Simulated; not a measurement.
# Mn2Cs2C6N6, r2SCAN +U: a self-consistent calculation at fixed positions

Program: an electronic-structure code (development build), plane waves with its own PAW datasets. The cell is disordered. It was generated, and needn't be a real material.

## Input

Lengths are in Å, energies in eV and positions fractional. Keys for the starting density, mixing and convergence are left out.

```yaml
crystal:
  lattice:
    - [6.512907, 0.041541, 0.849672]
    - [0.285856, 7.124275, 0.340368]
    - [-0.316618, -0.461837, 7.183953]
  atoms:
    - { symbol: Mn, position: [0.886569, 0.228806, 0.652033] }
    - { symbol: Mn, position: [0.986045, 0.973515, 0.238885] }
    - { symbol: Cs, position: [0.514422, 0.860801, 0.576908] }
    - { symbol: Cs, position: [0.50028, 0.216923, 0.094925] }
    - { symbol: C, position: [0.211869, 0.795089, 0.965135] }
    - { symbol: C, position: [0.155739, 0.377645, 0.428395] }
    - { symbol: C, position: [0.561884, 0.377289, 0.520422] }
    - { symbol: C, position: [0.851863, 0.511337, 0.434106] }
    - { symbol: C, position: [0.137704, 0.063835, 0.852887] }
    - { symbol: C, position: [0.28276, 0.345694, 0.693602] }
    - { symbol: "N", position: [0.863642, 0.50927, 0.139597] }
    - { symbol: "N", position: [0.101874, 0.439462, 0.937882] }
    - { symbol: "N", position: [0.631731, 0.720443, 0.138969] }
    - { symbol: "N", position: [0.042866, 0.562873, 0.651107] }
    - { symbol: "N", position: [0.643032, 0.491473, 0.776873] }
    - { symbol: "N", position: [0.933142, 0.792552, 0.821017] }
kpoints:
  mp_grid: { grid: [3, 3, 3], shift: [0.0, 0.5, 0.5] }
magnetization:
  spin_polarized: false
scf:
  occupations: { method: fermi_dirac }
  lower_state_search: "off"
hamiltonian:
  pseudopotentials: { kind: paw }
  xc: r2scan
  hubbard:
    projectors: all-electron-ortho-atomic
    sites: [{ species: Mn, l: d, u_eff: 5.76 }]
basis:
  ecutwfc: 500
```

## Result

- Free energy: -22933.2420 eV per cell, -1433.3276 eV per atom (its zero depends on the PAW datasets)
- Energy extrapolated to zero smearing: -22933.0563 eV per cell
- Valence electrons: 102
- k-points at the start of the run: 14
- Spin: not polarised

Electrons near each atom are the smooth valence density's integral over a sphere (radii in Å: Mn 1.40, Cs 1.40, C 1.06, N 1.02). The spheres may overlap, only waves up to 11 Å⁻¹ are summed, and the values aren't ionic charges.

| Atom | Electrons |
|---|---|
| Mn 1 | 13.80 |
| Mn 2 | 13.70 |
| Cs 3 | 6.68 |
| Cs 4 | 6.68 |
| C 5 | 2.96 |
| C 6 | 3.05 |
| C 7 | 3.05 |
| C 8 | 3.03 |
| C 9 | 3.04 |
| C 10 | 3.02 |
| N 11 | 4.16 |
| N 12 | 4.15 |
| N 13 | 4.15 |
| N 14 | 4.23 |
| N 15 | 4.21 |
| N 16 | 4.15 |

Eigenvalues of the Hubbard occupation matrices (for one spin):

- Mn 1 3d: 0.02 0.03 0.86 0.94 0.95
- Mn 2 3d: 0.00 0.01 0.93 0.98 0.99

Long-wave Fourier components of the smooth valence density, as its integral over the cell times exp(-iG·r), in electrons:

| h k l | d, Å | Re | Im |
|---|---|---|---|
| 0 0 1 | 7.178 | -2.52 | 8.51 |
| 0 1 0 | 7.127 | -2.66 | -9.31 |
| 1 0 0 | 6.535 | 22.6 | 10.8 |
| 0 1 -1 | 5.116 | -5.30 | 19.6 |
| 1 0 1 | 5.054 | 0.56 | -5.39 |
| 0 1 1 | 5.001 | 11.9 | -2.92 |
| 1 1 0 | 4.951 | 5.62 | -7.05 |
| 1 -1 0 | 4.692 | 4.50 | -0.26 |
| 1 0 -1 | 4.638 | -1.73 | -6.55 |
| 1 1 1 | 4.173 | 4.42 | 5.05 |
| 1 -1 1 | 4.073 | -1.48 | -26.1 |
| 1 1 -1 | 3.985 | -7.20 | 7.57 |
| 1 -1 -1 | 3.796 | 14.3 | 1.53 |
| 0 0 2 | 3.589 | -11.3 | -18.2 |

A later search on this cell and these settings reached a state 2.8 meV per atom lower, so the state above isn't the ground state.
